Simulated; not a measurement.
# Sr2NBr, PBE: a self-consistent calculation at fixed positions

Program: an electronic-structure code (development build), plane waves with its own PAW datasets. The cell is strained, with displaced atoms. It was generated, and needn't be a real material.

## Input

Lengths are in Å, energies in eV and positions fractional. Keys for the starting density, mixing and convergence are left out.

```yaml
crystal:
  lattice:
    - [3.849538, 0.006684, 0.003101]
    - [-1.91898, 3.336991, 0.005996]
    - [0.001882, -2.210754, 7.141567]
  atoms:
    - { symbol: Sr, position: [0.225105, 0.460803, 0.681928] }
    - { symbol: Sr, position: [0.776348, 0.552569, 0.320291] }
    - { symbol: "N", position: [0.49434, 0.011511, 0.493294] }
    - { symbol: Br, position: [0.010205, 0.997688, 0.998884] }
kpoints:
  mp_grid: { grid: [5, 6, 3], shift: [0.5, 0.0, 0.0] }
magnetization:
  spin_polarized: false
scf:
  occupations: { method: gaussian, width: 0.0635 }
  lower_state_search: "off"
hamiltonian:
  pseudopotentials: { kind: paw }
  xc: pbe
basis:
  ecutwfc: 420
```

## Result

- Free energy: -10260.6452 eV per cell, -2565.1613 eV per atom (its zero depends on the PAW datasets)
- Energy extrapolated to zero smearing: -10260.6452 eV per cell
- Valence electrons: 32
- k-points at the start of the run: 46
- Spin: not polarised

Electrons near each atom are the smooth valence density's integral over a sphere (radii in Å: Sr 1.40, N 1.02, Br 1.40). The spheres may overlap, only waves up to 11 Å⁻¹ are summed, and the values aren't ionic charges.

| Atom | Electrons |
|---|---|
| Sr 1 | 8.16 |
| Sr 2 | 8.19 |
| N 3 | 4.73 |
| Br 4 | 6.17 |

Long-wave Fourier components of the smooth valence density, as the integral over the cell of the density times exp(-iG·r), in electrons:

| h k l | d, Å | Re | Im |
|---|---|---|---|
| 0 0 1 | 7.146 | -6.02 | -0.13 |
| 0 0 2 | 3.573 | 0.68 | 0.51 |
| 1 0 0 | 3.302 | 1.14 | -0.36 |
| 0 1 -1 | 3.298 | 1.01 | 0.42 |
| 1 -1 0 | 3.291 | 0.80 | -0.65 |
| 0 1 0 | 3.193 | -2.62 | 0.18 |
| 1 0 -1 | 3.186 | -2.67 | -0.28 |
| 1 -1 1 | 3.180 | -2.61 | 0.04 |
| 1 0 1 | 2.840 | 13.3 | 0.04 |
| 1 -1 -1 | 2.830 | 13.4 | 0.34 |
| 0 1 -2 | 2.829 | 13.2 | -0.74 |
| 0 1 1 | 2.641 | 4.30 | -0.11 |
| 1 0 -2 | 2.631 | 4.17 | 0.02 |
| 1 -1 2 | 2.629 | 4.43 | -0.59 |

This state isn't known to be the ground state.
